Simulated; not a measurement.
# SbBa2O6Nd, r2SCAN +U: a self-consistent calculation at fixed positions

Program: an electronic-structure code (development build), plane waves with its own PAW datasets. The cell is strained, with displaced atoms. It was generated, and needn't be a real material.

## Input

Lengths are in Å, energies in eV and positions fractional. Keys for the starting density, mixing and convergence are left out.

```yaml
crystal:
  lattice:
    - [-0.118121, 4.090664, 4.329788]
    - [3.980768, 0.089928, 4.121738]
    - [4.225872, 4.127718, -0.155176]
  atoms:
    - { symbol: Sb, position: [0.000125, 0.005542, 0.99794] }
    - { symbol: Ba, position: [0.253256, 0.244739, 0.259509] }
    - { symbol: Ba, position: [0.746722, 0.743696, 0.755592] }
    - { symbol: O, position: [0.767228, 0.23007, 0.232289] }
    - { symbol: O, position: [0.236535, 0.756426, 0.23233] }
    - { symbol: O, position: [0.228876, 0.788461, 0.749353] }
    - { symbol: O, position: [0.761302, 0.23611, 0.759815] }
    - { symbol: O, position: [0.244753, 0.237573, 0.756677] }
    - { symbol: O, position: [0.761466, 0.779767, 0.232302] }
    - { symbol: Nd, position: [0.495112, 0.496992, 0.504239] }
kpoints:
  mp_grid: { grid: [4, 4, 4], shift: [0.0, 0.5, 0.5] }
magnetization:
  spin_polarized: false
scf:
  occupations: { method: fermi_dirac }
hamiltonian:
  pseudopotentials: { kind: paw }
  xc: r2scan
  hubbard:
    projectors: all-electron-ortho-atomic
    sites: [{ species: Nd, l: f, u: 7.02, j: 0.61 }]
basis:
  ecutwfc: 500
```

## Result

- Free energy: -29191.0393 eV per cell, -2919.1039 eV per atom (its zero depends on the PAW datasets)
- Energy extrapolated to zero smearing: -29190.9785 eV per cell
- Valence electrons: 85
- k-points at the start of the run: 32
- Spin: not polarised

Electrons near each atom are the smooth valence density's integral over a sphere (radii in Å: Sb 1.40, Ba 1.40, O 0.95, Nd 1.40). The spheres may overlap, only waves up to 11 Å⁻¹ are summed, and the values aren't ionic charges.

| Atom | Electrons |
|---|---|
| Sb 1 | 14.22 |
| Ba 2 | 7.38 |
| Ba 3 | 7.37 |
| O 4 | 5.82 |
| O 5 | 5.84 |
| O 6 | 5.81 |
| O 7 | 5.84 |
| O 8 | 5.77 |
| O 9 | 5.76 |
| Nd 10 | 11.93 |

Eigenvalues of the Hubbard occupation matrices (for one spin):

- Nd 10 4f: 0.01 0.01 0.01 0.03 0.04 0.54 1.00

Long-wave Fourier components of the smooth valence density, as its integral over the cell times exp(-iG·r), in electrons:

| h k l | d, Å | Re | Im |
|---|---|---|---|
| 0 0 1 | 4.981 | 3.78 | 0.50 |
| 1 0 0 | 4.918 | 4.06 | -0.29 |
| 1 1 1 | 4.751 | 5.58 | -0.43 |
| 0 1 0 | 4.612 | 5.67 | -0.73 |
| 1 1 0 | 4.291 | 19.8 | 0.27 |
| 0 1 1 | 4.149 | 19.8 | 0.12 |
| 1 0 1 | 4.062 | 19.6 | 1.24 |
| 1 0 -1 | 3.120 | 13.9 | 1.39 |
| 2 1 1 | 2.972 | 13.0 | 0.27 |
| 1 1 2 | 2.950 | 12.9 | -1.87 |
| 0 1 -1 | 2.929 | 12.6 | 0.19 |
| 1 2 1 | 2.862 | 12.6 | 1.84 |
| 1 -1 0 | 2.858 | 12.4 | -0.01 |
| 2 1 0 | 2.632 | 1.89 | -0.53 |

This state isn't known to be the ground state.
